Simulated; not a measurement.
# Zr2N2, HSE06: a self-consistent calculation at fixed positions

Program: an electronic-structure code (development build), plane waves with its own PAW datasets. The cell is strained, with displaced atoms. It was generated, and needn't be a real material.

## Input

Lengths are in Å, energies in eV and positions fractional. Keys for the starting density, mixing and convergence are left out.

```yaml
crystal:
  lattice:
    - [-2.341542, -0.001504, 2.341547]
    - [2.341642, -0.001818, 2.341647]
    - [-0.000314, 4.687034, -0.003322]
  atoms:
    - { symbol: Zr, position: [0.021433, 0.971976, 0.01231] }
    - { symbol: Zr, position: [0.529404, 0.525084, 0.498096] }
    - { symbol: "N", position: [0.017784, 0.950169, 0.505772] }
    - { symbol: "N", position: [0.512349, 0.526162, 0.033905] }
kpoints:
  mp_grid: { grid: [3, 3, 2], shift: [0, 0, 0] }
magnetization:
  spin_polarized: false
scf:
  occupations: { method: cold, width: 0.0264 }
hamiltonian:
  pseudopotentials: { kind: paw }
  xc: hse06
basis:
  ecutwfc: 420
```

## Result

The hybrid ran on the mesh above. Its free energy and density were then corrected to a 5×5×4 mesh, by adding the change that a PBE run showed between the two meshes.

- Free energy: -9146.4996 eV per cell, -2286.6249 eV per atom (its zero depends on the PAW datasets)
- Valence electrons: 34
- k-points at the start of the run: 10
- Spin: not polarised

Electrons near each atom are the smooth valence density's integral over a sphere (radii in Å: Zr 1.40, N 1.02). The spheres may overlap, only waves up to 11 Å⁻¹ are summed, and the values aren't ionic charges.

| Atom | Electrons |
|---|---|
| Zr 1 | 10.18 |
| Zr 2 | 10.26 |
| N 3 | 4.96 |
| N 4 | 4.96 |

Long-wave Fourier components of the smooth valence density, as its integral over the cell times exp(-iG·r), in electrons:

| h k l | d, Å | Re | Im |
|---|---|---|---|
| 0 0 1 | 4.687 | -0.12 | -1.54 |
| 0 1 0 | 3.312 | -0.16 | 4.00 |
| 1 0 0 | 3.311 | 0.03 | 0.20 |
| 0 1 -1 | 2.706 | 4.01 | -0.82 |
| 1 0 -1 | 2.706 | 3.97 | -1.51 |
| 1 0 1 | 2.703 | 4.01 | -0.60 |
| 0 1 1 | 2.703 | 4.32 | 0.06 |
| 0 0 2 | 2.344 | 13.4 | -1.84 |
| 1 1 0 | 2.342 | 13.3 | -1.34 |
| 1 -1 0 | 2.342 | 13.3 | -2.26 |
| 1 1 -1 | 2.096 | 0.25 | 1.01 |
| 1 -1 1 | 2.095 | -0.05 | -0.54 |
| 1 -1 -1 | 2.095 | -0.03 | 0.90 |
| 1 1 1 | 2.094 | -0.02 | -0.41 |

This state isn't known to be the ground state.
